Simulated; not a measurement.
# Cl2Na2F8, a composed functional: a self-consistent calculation at fixed positions

Program: an electronic-structure code (development build), plane waves with its own PAW datasets. The cell is a known structure type with other elements put in, at an estimated volume. It was generated, and needn't be a real material.

## Input

Lengths are in Å, energies in eV and positions fractional. Keys for the starting density, mixing and convergence are left out.

```yaml
crystal:
  lattice:
    - [0.0, 5.75184, 0.0]
    - [5.75184, 0.0, 0.0]
    - [2.87592, 2.87592, -5.210168]
  atoms:
    - { symbol: Cl, position: [0.5, 0.0, 0.0] }
    - { symbol: Cl, position: [0.0, 0.5, 0.0] }
    - { symbol: Na, position: [0.75, 0.75, 0.5] }
    - { symbol: Na, position: [0.25, 0.25, 0.5] }
    - { symbol: F, position: [0.53397, 0.03397, 0.24222] }
    - { symbol: F, position: [0.03397, 0.22381, 0.24222] }
    - { symbol: F, position: [0.22381, 0.72381, 0.24222] }
    - { symbol: F, position: [0.72381, 0.53397, 0.24222] }
    - { symbol: F, position: [0.96603, 0.77619, 0.75778] }
    - { symbol: F, position: [0.46603, 0.96603, 0.75778] }
    - { symbol: F, position: [0.27619, 0.46603, 0.75778] }
    - { symbol: F, position: [0.77619, 0.27619, 0.75778] }
kpoints:
  mp_grid: { grid: [4, 4, 4], shift: [0.0, 0.0, 0.0] }
magnetization:
  spin_polarized: false
scf:
  occupations: { method: tetrahedron }
  lower_state_search: "off"
hamiltonian:
  pseudopotentials: { kind: paw }
  xc: { exchange: { pbe: 0.74, b88: 0.26 }, correlation: lda }
basis:
  ecutwfc: 420
```

## Result

- Free energy: -11732.3725 eV per cell, -977.6977 eV per atom (its zero depends on the PAW datasets)
- Valence electrons: 88
- k-points at the start of the run: 13
- Spin: not polarised

Electrons near each atom are the smooth valence density's integral over a sphere (radii in Å: Cl 1.28, Na 1.40, F 0.96). The spheres may overlap, only waves up to 11 Å⁻¹ are summed, and the values aren't ionic charges.

| Atom | Electrons |
|---|---|
| Cl 1 | 6.76 |
| Cl 2 | 6.76 |
| Na 3 | 8.17 |
| Na 4 | 8.17 |
| F 5 | 6.70 |
| F 6 | 6.70 |
| F 7 | 6.70 |
| F 8 | 6.70 |
| F 9 | 6.70 |
| F 10 | 6.70 |
| F 11 | 6.70 |
| F 12 | 6.70 |

Long-wave Fourier components of the smooth valence density, as its integral over the cell times exp(-iG·r), in electrons:

| h k l | d, Å | Re | Im |
|---|---|---|---|
| 0 0 1 | 5.210 | -2.65 | 0.00 |
| 1 1 1 | 4.067 | -9.61 | 0.00 |
| 1 -1 0 | 4.067 | -9.61 | 0.00 |
| 1 1 0 | 3.206 | -21.2 | 0.00 |
| 1 1 2 | 3.206 | -21.2 | 0.00 |
| 1 -1 1 | 3.206 | -21.2 | 0.00 |
| 1 -1 -1 | 3.206 | -21.2 | 0.00 |
| 0 2 1 | 2.876 | 3.20 | 0.00 |
| 2 0 1 | 2.876 | 3.20 | 0.00 |
| 0 0 2 | 2.605 | -22.0 | 0.00 |
| 0 2 0 | 2.518 | -8.47 | 0.00 |
| 0 2 2 | 2.518 | -8.47 | 0.00 |
| 2 0 0 | 2.518 | -8.47 | 0.00 |
| 2 0 2 | 2.518 | -8.47 | 0.00 |

This state isn't known to be the ground state.
